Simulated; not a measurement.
# Bi2Al3Te2Mo4, PBE: a self-consistent calculation at fixed positions

Program: an electronic-structure code (development build), plane waves with its own PAW datasets. The cell is a known structure type with other elements put in, then strained and with its atoms displaced. It was generated, and needn't be a real material.

## Input

Lengths are in Å, energies in eV and positions fractional. Keys for the starting density, mixing and convergence are left out.

```yaml
crystal:
  lattice:
    - [3.906459, 0.002962, 0.009999]
    - [-1.950664, 3.394742, -0.009742]
    - [-1.904349, 1.104291, 18.633012]
  atoms:
    - { symbol: Bi, position: [0.047308, 0.941039, 0.156752] }
    - { symbol: Bi, position: [0.950625, 0.066613, 0.836231] }
    - { symbol: Al, position: [0.803154, 0.210703, 0.336904] }
    - { symbol: Al, position: [0.235207, 0.788216, 0.665963] }
    - { symbol: Al, position: [0.535264, 0.493523, 0.499196] }
    - { symbol: Te, position: [0.701438, 0.318948, 0.073441] }
    - { symbol: Te, position: [0.304519, 0.706476, 0.919504] }
    - { symbol: Mo, position: [0.397377, 0.559676, 0.250359] }
    - { symbol: Mo, position: [0.556394, 0.398385, 0.752814] }
    - { symbol: Mo, position: [0.15449, 0.881006, 0.417543] }
    - { symbol: Mo, position: [0.873543, 0.10664, 0.587477] }
kpoints:
  mp_grid: { grid: [5, 5, 1], shift: [0.0, 0.0, 0.0] }
magnetization:
  spin_polarized: false
scf:
  occupations: { method: fermi_dirac }
  lower_state_search: "off"
hamiltonian:
  pseudopotentials: { kind: paw }
  xc: pbe
basis:
  ecutwfc: 420
```

## Result

- Free energy: -60177.6245 eV per cell, -5470.6931 eV per atom (its zero depends on the PAW datasets)
- Energy extrapolated to zero smearing: -60177.3956 eV per cell
- Valence electrons: 127
- k-points at the start of the run: 13
- Spin: not polarised

Electrons near each atom are the smooth valence density's integral over a sphere (radii in Å: Bi 1.40, Al 1.40, Te 1.40, Mo 1.40). The spheres may overlap, only waves up to 11 Å⁻¹ are summed, and the values aren't ionic charges.

| Atom | Electrons |
|---|---|
| Bi 1 | 13.12 |
| Bi 2 | 13.20 |
| Al 3 | 2.19 |
| Al 4 | 2.21 |
| Al 5 | 2.14 |
| Te 6 | 14.24 |
| Te 7 | 14.24 |
| Mo 8 | 12.47 |
| Mo 9 | 12.60 |
| Mo 10 | 12.40 |
| Mo 11 | 12.36 |

Long-wave Fourier components of the smooth valence density, as its integral over the cell times exp(-iG·r), in electrons:

| h k l | d, Å | Re | Im |
|---|---|---|---|
| 0 0 1 | 18.639 | 14.2 | 1.35 |
| 0 0 2 | 9.320 | -8.30 | 0.42 |
| 0 0 3 | 6.213 | -19.3 | -1.60 |
| 0 0 4 | 4.660 | -12.9 | -2.05 |
| 0 0 5 | 3.728 | 5.08 | -2.47 |
| 0 1 0 | 3.390 | 6.90 | -1.38 |
| 1 0 0 | 3.383 | 5.73 | -2.83 |
| 1 -1 -1 | 3.377 | 2.39 | -1.33 |
| 0 1 1 | 3.370 | 1.06 | 1.77 |
| 1 0 -1 | 3.363 | 3.26 | 1.89 |
| 1 -1 0 | 3.362 | 5.77 | -0.45 |
| 0 1 -1 | 3.302 | -17.6 | -2.48 |
| 1 0 1 | 3.296 | -14.4 | 0.31 |
| 1 -1 -2 | 3.285 | -16.3 | 0.72 |

This state isn't known to be the ground state.
